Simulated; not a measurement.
# V2F4, r2SCAN +U with spin-orbit coupling: a self-consistent calculation at fixed positions

Program: an electronic-structure code (development build), plane waves with its own PAW datasets. The cell is a known structure type with other elements put in, at an estimated volume. It was generated, and needn't be a real material.

## Input

Lengths are in Å, energies in eV and positions fractional. Keys for the starting density, mixing and convergence are left out.

```yaml
crystal:
  lattice:
    - [4.99521523, 0.0, 0.0]
    - [0.0, 4.99521523, 0.0]
    - [0.0, 0.0, 3.28361311]
  atoms:
    - { symbol: V, position: [0.0, 0.0, 0.0] }
    - { symbol: V, position: [0.5, 0.5, 0.5] }
    - { symbol: F, position: [0.304, 0.304, 0.0] }
    - { symbol: F, position: [0.696, 0.696, 0.0] }
    - { symbol: F, position: [0.804, 0.196, 0.5] }
    - { symbol: F, position: [0.196, 0.804, 0.5] }
kpoints:
  mp_grid: { grid: [4, 4, 6], shift: [0.5, 0.5, 0.0] }
magnetization:
  noncollinear: true
  spin_orbit: true
scf:
  occupations: { method: fermi_dirac, width: 0.0339 }
hamiltonian:
  pseudopotentials: { kind: paw_fr }
  xc: r2scan
  hubbard:
    projectors: all-electron-ortho-atomic
    sites: [{ species: V, l: d, u: 2.94, j: 0.37 }]
basis:
  ecutwfc: 500
```

## Result

- Free energy: -9069.4684 eV per cell, -1511.5781 eV per atom (its zero depends on the PAW datasets)
- Energy extrapolated to zero smearing: -9069.4533 eV per cell
- Valence electrons: 54
- k-points at the start of the run: 12
- Spin: spinor wavefunctions, with every site's spin moment under 0.01 μB

Electrons near each atom are the smooth valence density's integral over a sphere (radii in Å: V 1.40, F 0.96). The spheres may overlap, only waves up to 11 Å⁻¹ are summed, and the values aren't ionic charges.

| Atom | Electrons |
|---|---|
| V 1 | 11.92 |
| V 2 | 11.92 |
| F 3 | 6.75 |
| F 4 | 6.75 |
| F 5 | 6.75 |
| F 6 | 6.75 |

Eigenvalues of the Hubbard occupation matrices (spin and orbital together):

- V 1 3d: 0.03 0.03 0.08 0.08 0.09 0.09 0.53 0.53 0.99 0.99
- V 2 3d: 0.03 0.03 0.08 0.08 0.09 0.09 0.53 0.53 0.99 0.99

Long-wave Fourier components of the smooth valence density, as its integral over the cell times exp(-iG·r), in electrons:

| h k l | d, Å | Re | Im |
|---|---|---|---|
| 1 1 0 | 3.532 | 21.0 | 0.00 |
| 1 -1 0 | 3.532 | 21.0 | 0.00 |
| 0 1 1 | 2.744 | 8.58 | 0.00 |
| 0 1 -1 | 2.744 | 8.58 | 0.00 |
| 1 0 1 | 2.744 | 8.58 | 0.00 |
| 1 0 -1 | 2.744 | 8.58 | 0.00 |
| 0 2 0 | 2.498 | -0.70 | 0.00 |
| 2 0 0 | 2.498 | -0.70 | 0.00 |
| 1 1 1 | 2.405 | -16.9 | 0.00 |
| 1 1 -1 | 2.405 | -16.9 | 0.00 |
| 1 -1 1 | 2.405 | 16.9 | 0.00 |
| 1 -1 -1 | 2.405 | 16.9 | 0.00 |
| 1 2 0 | 2.234 | 10.5 | 0.00 |
| 1 -2 0 | 2.234 | -10.5 | 0.00 |

A later search on this cell and these settings reached a state 1239 meV per atom lower, so the state above isn't the ground state.
